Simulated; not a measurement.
# P2Zn2Ca2, a composed functional: a self-consistent calculation at fixed positions

Program: an electronic-structure code (development build), plane waves with its own PAW datasets. The cell is a known structure type with other elements put in, at an estimated volume. It was generated, and needn't be a real material.

## Input

Lengths are in Å, energies in eV and positions fractional. Keys for the starting density, mixing and convergence are left out.

```yaml
crystal:
  lattice:
    - [1.931334, 3.345165, 0.0]
    - [-1.931334, 3.345165, 0.0]
    - [0.0, 0.0, 9.576396]
  atoms:
    - { symbol: P, position: [0.3333, 0.3334, 0.25] }
    - { symbol: P, position: [0.6666, 0.6667, 0.75] }
    - { symbol: Zn, position: [0.3333, 0.3334, 0.75] }
    - { symbol: Zn, position: [0.6666, 0.6667, 0.25] }
    - { symbol: Ca, position: [0.0, 0.0, 0.0] }
    - { symbol: Ca, position: [0.0, 0.0, 0.5] }
kpoints:
  mp_grid: { grid: [5, 5, 2], shift: [0.0, 0.0, 0.0] }
magnetization:
  spin_polarized: false
scf:
  occupations: { method: methfessel_paxton, width: 0.0237 }
  lower_state_search: "off"
hamiltonian:
  pseudopotentials: { kind: paw }
  xc:
    exchange: { pbe: { weight: 1.0, kappa: 0.46, mu: 0.1988 } }
    correlation: pbe
basis:
  ecutwfc: 420
```

## Result

- Free energy: -11721.6740 eV per cell, -1953.6123 eV per atom (its zero depends on the PAW datasets)
- Energy extrapolated to zero smearing: -11721.6740 eV per cell
- Valence electrons: 54
- k-points at the start of the run: 18
- Spin: not polarised

Electrons near each atom are the smooth valence density's integral over a sphere (radii in Å: P 1.39, Zn 1.40, Ca 1.40). The spheres may overlap, only waves up to 11 Å⁻¹ are summed, and the values aren't ionic charges.

| Atom | Electrons |
|---|---|
| P 1 | 4.76 |
| P 2 | 4.76 |
| Zn 3 | 11.85 |
| Zn 4 | 11.85 |
| Ca 5 | 8.41 |
| Ca 6 | 8.41 |

Long-wave Fourier components of the smooth valence density, as its integral over the cell times exp(-iG·r), in electrons:

| h k l | d, Å | Re | Im |
|---|---|---|---|
| 0 0 2 | 4.788 | -12.1 | 0.00 |
| 1 0 0 | 3.345 | 0.96 | 0.00 |
| 0 1 0 | 3.345 | 0.96 | 0.00 |
| 1 1 0 | 3.345 | 0.97 | 0.00 |
| 1 0 1 | 3.158 | 11.5 | 0.00 |
| 1 0 -1 | 3.158 | -11.5 | 0.00 |
| 0 1 1 | 3.158 | 11.5 | 0.00 |
| 0 1 -1 | 3.158 | -11.5 | 0.00 |
| 1 1 1 | 3.158 | -11.5 | 0.00 |
| 1 1 -1 | 3.158 | 11.5 | 0.00 |
| 1 0 2 | 2.742 | 19.8 | 0.00 |
| 1 0 -2 | 2.742 | 19.8 | 0.00 |
| 0 1 2 | 2.742 | 19.8 | 0.00 |
| 0 1 -2 | 2.742 | 19.8 | 0.00 |

This state isn't known to be the ground state.
